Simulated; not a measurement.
# Ni2Cl2O2, LDA +U: a self-consistent calculation at fixed positions

Program: an electronic-structure code (development build), plane waves with its own PAW datasets. The cell is a known structure type with other elements put in, at an estimated volume. It was generated, and needn't be a real material.

## Input

Lengths are in Å, energies in eV and positions fractional. Keys for the starting density, mixing and convergence are left out.

```yaml
crystal:
  lattice:
    - [3.735996, 0.0, 0.0]
    - [0.0, 3.331838, 0.0]
    - [0.0, 0.0, 7.91558]
  atoms:
    - { symbol: Ni, position: [0.0, 0.5, 0.122] }
    - { symbol: Ni, position: [0.5, 0.0, 0.878] }
    - { symbol: Cl, position: [0.0, 0.0, 0.32] }
    - { symbol: Cl, position: [0.5, 0.5, 0.68] }
    - { symbol: O, position: [0.0, 0.0, 0.935] }
    - { symbol: O, position: [0.5, 0.5, 0.065] }
kpoints:
  mp_grid: { grid: [5, 5, 3], shift: [0.5, 0.5, 0.0] }
magnetization:
  spin_polarized: true
scf:
  occupations: { method: fermi_dirac, width: 0.0869 }
hamiltonian:
  pseudopotentials: { kind: paw }
  xc: lda
  hubbard:
    projectors: all-electron-ortho-atomic
    sites:
      - { species: Ni, l: d, u_eff: 5.58 }
      - { species: Cl, l: p, u_eff: 0.0 }
    v: [{ species: [Ni, Cl], l: [d, p], v: 1.03, r_cut: 2.745 }]
basis:
  ecutwfc: 420
```

## Result

- Free energy: -14739.1286 eV per cell, -2456.5214 eV per atom (its zero depends on the PAW datasets)
- Energy extrapolated to zero smearing: -14739.0893 eV per cell
- Valence electrons: 62
- k-points at the start of the run: 18
- Spin: collinear
- Total spin moment of the cell: about 2.0 μB

Electrons near each atom are the smooth valence density's integral over a sphere (radii in Å: Ni 1.38, Cl 1.28, O 0.95). The spheres may overlap, only waves up to 11 Å⁻¹ are summed, and the values aren't ionic charges. The spin moments are the program's own, from other spheres that don't overlap.

| Atom | Electrons | Spin moment, μB |
|---|---|---|
| Ni 1 | 17.83 | 1.20 |
| Ni 2 | 17.83 | 1.20 |
| Cl 3 | 6.14 | 0.02 |
| Cl 4 | 6.14 | 0.02 |
| O 5 | 5.52 | -0.26 |
| O 6 | 5.52 | -0.26 |

Long-wave Fourier components of the smooth valence density, as its integral over the cell times exp(-iG·r), in electrons:

| h k l | d, Å | Re | Im |
|---|---|---|---|
| 0 0 1 | 7.916 | 29.7 | 0.00 |
| 0 0 2 | 3.958 | 1.96 | 0.00 |
| 1 0 1 | 3.379 | 0.00 | -23.0 |
| 1 0 -1 | 3.379 | 0.00 | 23.0 |
| 0 1 1 | 3.071 | 0.00 | 15.8 |
| 0 1 -1 | 3.071 | 0.00 | -15.8 |
| 1 0 2 | 2.717 | 0.00 | -15.2 |
| 1 0 -2 | 2.717 | 0.00 | 15.2 |
| 0 0 3 | 2.639 | -8.66 | 0.00 |
| 0 1 2 | 2.549 | 0.00 | 34.3 |
| 0 1 -2 | 2.549 | 0.00 | -34.3 |
| 1 1 0 | 2.487 | -11.8 | 0.00 |
| 1 -1 0 | 2.487 | -11.8 | 0.00 |
| 1 1 1 | 2.372 | -12.3 | 0.00 |

This state isn't known to be the ground state.
